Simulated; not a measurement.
# TiO3Y, r2SCAN: a self-consistent calculation at fixed positions

Program: an electronic-structure code (development build), plane waves with its own PAW datasets. The cell is a known structure type with other elements put in, then strained and with its atoms displaced. It was generated, and needn't be a real material.

## Input

Lengths are in Å, energies in eV and positions fractional. Keys for the starting density, mixing and convergence are left out.

```yaml
crystal:
  lattice:
    - [3.63778, 0.049521, 0.068]
    - [0.049521, 3.781524, 0.061637]
    - [0.068, 0.061637, 3.796758]
  atoms:
    - { symbol: Ti, position: [0.502785, 0.496899, 0.496418] }
    - { symbol: O, position: [0.501713, 0.491954, 0.00932] }
    - { symbol: O, position: [0.997734, 0.504492, 0.50055] }
    - { symbol: O, position: [0.505571, 0.007858, 0.505037] }
    - { symbol: "Y", position: [0.996595, 0.987862, 0.000833] }
kpoints:
  mp_grid: { grid: [5, 5, 5], shift: [0.0, 0.0, 0.5] }
magnetization:
  spin_polarized: false
scf:
  occupations: { method: fermi_dirac }
  lower_state_search: "off"
hamiltonian:
  pseudopotentials: { kind: paw }
  xc: r2scan
basis:
  ecutwfc: 500
```

## Result

- Free energy: -8077.8001 eV per cell, -1615.5600 eV per atom (its zero depends on the PAW datasets)
- Energy extrapolated to zero smearing: -8077.7704 eV per cell
- Valence electrons: 41
- k-points at the start of the run: 63
- Spin: not polarised

Electrons near each atom are the smooth valence density's integral over a sphere (radii in Å: Ti 1.40, O 0.95, Y 1.40). The spheres may overlap, only waves up to 11 Å⁻¹ are summed, and the values aren't ionic charges.

| Atom | Electrons |
|---|---|
| Ti 1 | 13.23 |
| O 2 | 5.86 |
| O 3 | 5.92 |
| O 4 | 5.87 |
| Y 5 | 8.76 |

Long-wave Fourier components of the smooth valence density, as its integral over the cell times exp(-iG·r), in electrons:

| h k l | d, Å | Re | Im |
|---|---|---|---|
| 0 0 1 | 3.793 | -7.07 | -0.35 |
| 0 1 0 | 3.779 | -7.08 | -0.02 |
| 1 0 0 | 3.635 | -7.03 | 0.59 |
| 0 1 1 | 2.721 | 7.14 | 0.86 |
| 1 0 1 | 2.673 | 6.97 | 0.08 |
| 1 1 0 | 2.654 | 6.89 | 1.04 |
| 0 1 -1 | 2.636 | 6.86 | -0.14 |
| 1 -1 0 | 2.587 | 6.65 | -0.96 |
| 1 0 -1 | 2.579 | 6.63 | -0.42 |
| 1 1 1 | 2.226 | 8.50 | -0.36 |
| 1 -1 1 | 2.141 | 8.04 | -0.45 |
| 1 -1 -1 | 2.133 | 8.02 | 0.46 |
| 1 1 -1 | 2.127 | 7.95 | 0.55 |
| 0 0 2 | 1.897 | 15.5 | -0.36 |

This state isn't known to be the ground state.
